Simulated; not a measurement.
# CaK2C2O6, a composed functional: a self-consistent calculation at fixed positions

Program: an electronic-structure code (development build), plane waves with its own PAW datasets. The cell is strained, with displaced atoms. It was generated, and needn't be a real material.

## Input

Lengths are in Å, energies in eV and positions fractional. Keys for the starting density, mixing and convergence are left out.

```yaml
crystal:
  lattice:
    - [2.693226, 4.963902, -0.027112]
    - [-2.634308, 4.929886, -0.063593]
    - [0.021317, -3.356723, 6.30416]
  atoms:
    - { symbol: Ca, position: [0.993573, 0.008553, 0.998001] }
    - { symbol: K, position: [0.209094, 0.222085, 0.6465] }
    - { symbol: K, position: [0.778657, 0.796262, 0.361531] }
    - { symbol: C, position: [0.594631, 0.579871, 0.761635] }
    - { symbol: C, position: [0.40922, 0.418588, 0.241855] }
    - { symbol: O, position: [0.713186, 0.31912, 0.756242] }
    - { symbol: O, position: [0.723454, 0.72973, 0.764964] }
    - { symbol: O, position: [0.311195, 0.715295, 0.765234] }
    - { symbol: O, position: [0.275392, 0.687814, 0.237912] }
    - { symbol: O, position: [0.698619, 0.266316, 0.24275] }
    - { symbol: O, position: [0.287542, 0.265642, 0.238797] }
kpoints:
  mp_grid: { grid: [4, 4, 3], shift: [0.5, 0.0, 0.0] }
magnetization:
  spin_polarized: false
scf:
  occupations: { method: fermi_dirac }
  lower_state_search: "off"
hamiltonian:
  pseudopotentials: { kind: paw }
  xc:
    exchange: { pbe: { weight: 1.0, kappa: 0.902, mu: 0.123 } }
    correlation: pbesol
basis:
  ecutwfc: 420
```

## Result

- Free energy: -8692.2193 eV per cell, -790.2018 eV per atom (its zero depends on the PAW datasets)
- Energy extrapolated to zero smearing: -8692.2193 eV per cell
- Valence electrons: 72
- k-points at the start of the run: 24
- Spin: not polarised

Electrons near each atom are the smooth valence density's integral over a sphere (radii in Å: Ca 1.40, K 1.40, C 1.06, O 0.95). The spheres may overlap, only waves up to 11 Å⁻¹ are summed, and the values aren't ionic charges.

| Atom | Electrons |
|---|---|
| Ca 1 | 8.46 |
| K 2 | 7.84 |
| K 3 | 7.84 |
| C 4 | 5.76 |
| C 5 | 5.53 |
| O 6 | 6.05 |
| O 7 | 5.82 |
| O 8 | 5.86 |
| O 9 | 5.95 |
| O 10 | 5.83 |
| O 11 | 5.84 |

Long-wave Fourier components of the smooth valence density, as its integral over the cell times exp(-iG·r), in electrons:

| h k l | d, Å | Re | Im |
|---|---|---|---|
| 0 0 1 | 6.273 | 1.64 | 0.31 |
| 1 1 -1 | 4.806 | -1.72 | -0.21 |
| 1 0 0 | 4.577 | -2.41 | 0.57 |
| 0 1 0 | 4.507 | -1.70 | -0.59 |
| 1 1 0 | 4.345 | 8.63 | 0.74 |
| 0 1 -1 | 4.215 | 8.50 | 1.48 |
| 1 0 -1 | 4.210 | 8.27 | -0.55 |
| 1 1 -2 | 3.441 | -0.09 | -0.55 |
| 1 0 1 | 3.335 | 0.18 | -0.10 |
| 0 1 1 | 3.279 | -0.07 | -1.14 |
| 0 0 2 | 3.136 | -28.3 | 0.70 |
| 1 1 1 | 2.969 | 25.1 | -0.42 |
| 0 1 -2 | 2.959 | 25.9 | -0.16 |
| 1 0 -2 | 2.937 | 25.7 | 0.90 |

This state isn't known to be the ground state.
